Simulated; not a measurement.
# Sr4Sn2S8, a composed functional: a self-consistent calculation at fixed positions

Program: an electronic-structure code (development build), plane waves with its own PAW datasets. The cell is strained, with displaced atoms. It was generated, and needn't be a real material.

## Input

Lengths are in Å, energies in eV and positions fractional. Keys for the starting density, mixing and convergence are left out.

```yaml
crystal:
  lattice:
    - [-9.971646, -0.026467, -0.002701]
    - [-0.012696, -5.149159, 3.595297]
    - [0.014657, 5.140695, 3.583248]
  atoms:
    - { symbol: Sr, position: [0.012095, 0.201306, 0.20656] }
    - { symbol: Sr, position: [0.507525, 0.241215, 0.232346] }
    - { symbol: Sr, position: [0.759008, 0.493887, 0.865164] }
    - { symbol: Sr, position: [0.248986, 0.868112, 0.494741] }
    - { symbol: Sn, position: [0.757816, 0.907757, 0.445504] }
    - { symbol: Sn, position: [0.252052, 0.451399, 0.901048] }
    - { symbol: S, position: [0.936752, 0.089562, 0.661422] }
    - { symbol: S, position: [0.076919, 0.630511, 0.099609] }
    - { symbol: S, position: [0.557421, 0.106119, 0.632498] }
    - { symbol: S, position: [0.451516, 0.623572, 0.075505] }
    - { symbol: S, position: [0.757481, 0.5132, 0.396214] }
    - { symbol: S, position: [0.251826, 0.393256, 0.517573] }
    - { symbol: S, position: [0.748382, 0.973866, 0.10446] }
    - { symbol: S, position: [0.264243, 0.10824, 0.961931] }
kpoints:
  mp_grid: { grid: [2, 3, 3], shift: [0.0, 0.5, 0.5] }
magnetization:
  spin_polarized: false
scf:
  occupations: { method: fermi_dirac }
  lower_state_search: "off"
hamiltonian:
  pseudopotentials: { kind: paw }
  xc: { exchange: r2scan, correlation: pbesol }
basis:
  ecutwfc: 500
```

## Result

- Free energy: -33634.9497 eV per cell, -2402.4964 eV per atom (its zero depends on the PAW datasets)
- Energy extrapolated to zero smearing: -33634.9497 eV per cell
- Valence electrons: 116
- k-points at the start of the run: 10
- Spin: not polarised

Electrons near each atom are the smooth valence density's integral over a sphere (radii in Å: Sr 1.40, Sn 1.40, S 1.32). The spheres may overlap, only waves up to 11 Å⁻¹ are summed, and the values aren't ionic charges.

| Atom | Electrons |
|---|---|
| Sr 1 | 8.00 |
| Sr 2 | 8.04 |
| Sr 3 | 7.99 |
| Sr 4 | 7.99 |
| Sn 5 | 12.50 |
| Sn 6 | 12.67 |
| S 7 | 5.46 |
| S 8 | 5.54 |
| S 9 | 5.38 |
| S 10 | 5.43 |
| S 11 | 5.43 |
| S 12 | 5.49 |
| S 13 | 5.52 |
| S 14 | 5.56 |

Long-wave Fourier components of the smooth valence density, as its integral over the cell times exp(-iG·r), in electrons:

| h k l | d, Å | Re | Im |
|---|---|---|---|
| 1 0 0 | 9.972 | 0.11 | -0.40 |
| 0 1 0 | 5.894 | 0.02 | -10.4 |
| 0 0 1 | 5.881 | 1.23 | -8.28 |
| 0 1 -1 | 5.145 | -22.0 | 0.07 |
| 1 1 0 | 5.080 | -4.47 | 14.4 |
| 1 0 -1 | 5.073 | -6.80 | -12.8 |
| 1 -1 0 | 5.068 | 8.41 | 11.7 |
| 1 0 1 | 5.058 | 7.18 | -12.6 |
| 2 0 0 | 4.986 | -27.0 | 0.66 |
| 1 1 -1 | 4.582 | -3.02 | -0.47 |
| 1 -1 1 | 4.562 | 2.64 | 1.14 |
| 2 1 0 | 3.811 | 5.23 | -13.0 |
| 2 0 -1 | 3.810 | 9.65 | 12.5 |
| 2 -1 0 | 3.802 | 6.60 | 13.9 |

This state isn't known to be the ground state.
